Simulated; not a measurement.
# P2SbAgCl6, r2SCAN: a self-consistent calculation at fixed positions

Program: an electronic-structure code (development build), plane waves with its own PAW datasets. The cell is a known structure type with other elements put in, at an estimated volume. It was generated, and needn't be a real material.

## Input

Lengths are in Å, energies in eV and positions fractional. Keys for the starting density, mixing and convergence are left out.

```yaml
crystal:
  lattice:
    - [0.0, 5.023168, 5.023168]
    - [5.023168, 0.0, 5.023168]
    - [5.023168, 5.023168, 0.0]
  atoms:
    - { symbol: P, position: [0.25, 0.25, 0.25] }
    - { symbol: P, position: [0.75, 0.75, 0.75] }
    - { symbol: Sb, position: [0.0, 0.0, 0.0] }
    - { symbol: Ag, position: [0.5, 0.5, 0.5] }
    - { symbol: Cl, position: [0.75373, 0.24627, 0.24627] }
    - { symbol: Cl, position: [0.24627, 0.75373, 0.24627] }
    - { symbol: Cl, position: [0.24627, 0.75373, 0.75373] }
    - { symbol: Cl, position: [0.75373, 0.24627, 0.75373] }
    - { symbol: Cl, position: [0.24627, 0.24627, 0.75373] }
    - { symbol: Cl, position: [0.75373, 0.75373, 0.24627] }
kpoints:
  mp_grid: { grid: [3, 3, 3], shift: [0.0, 0.0, 0.0] }
magnetization:
  spin_polarized: false
scf:
  occupations: { method: fermi_dirac }
  lower_state_search: "off"
hamiltonian:
  pseudopotentials: { kind: paw }
  xc: r2scan
basis:
  ecutwfc: 500
```

## Result

- Free energy: -22119.7858 eV per cell, -2211.9786 eV per atom (its zero depends on the PAW datasets)
- Energy extrapolated to zero smearing: -22119.5653 eV per cell
- Valence electrons: 86
- k-points at the start of the run: 4
- Spin: not polarised

Electrons near each atom are the smooth valence density's integral over a sphere (radii in Å: P 1.39, Sb 1.40, Ag 1.40, Cl 1.28). The spheres may overlap, only waves up to 11 Å⁻¹ are summed, and the values aren't ionic charges.

| Atom | Electrons |
|---|---|
| P 1 | 3.59 |
| P 2 | 3.59 |
| Sb 3 | 13.04 |
| Ag 4 | 18.02 |
| Cl 5 | 6.22 |
| Cl 6 | 6.22 |
| Cl 7 | 6.22 |
| Cl 8 | 6.22 |
| Cl 9 | 6.22 |
| Cl 10 | 6.22 |

Long-wave Fourier components of the smooth valence density, as its integral over the cell times exp(-iG·r), in electrons:

| h k l | d, Å | Re | Im |
|---|---|---|---|
| 0 0 1 | 5.800 | -3.48 | 0.00 |
| 0 1 0 | 5.800 | -3.48 | 0.00 |
| 1 0 0 | 5.800 | -3.48 | 0.00 |
| 1 1 1 | 5.800 | -3.48 | 0.00 |
| 0 1 1 | 5.023 | 32.1 | 0.00 |
| 1 0 1 | 5.023 | 32.1 | 0.00 |
| 1 1 0 | 5.023 | 32.1 | 0.00 |
| 1 2 1 | 3.552 | 19.6 | 0.00 |
| 2 1 1 | 3.552 | 19.6 | 0.00 |
| 0 1 -1 | 3.552 | 19.6 | 0.00 |
| 1 0 -1 | 3.552 | 19.6 | 0.00 |
| 1 1 2 | 3.552 | 19.6 | 0.00 |
| 1 -1 0 | 3.552 | 19.6 | 0.00 |
| 0 1 2 | 3.029 | -4.09 | 0.00 |

This state isn't known to be the ground state.
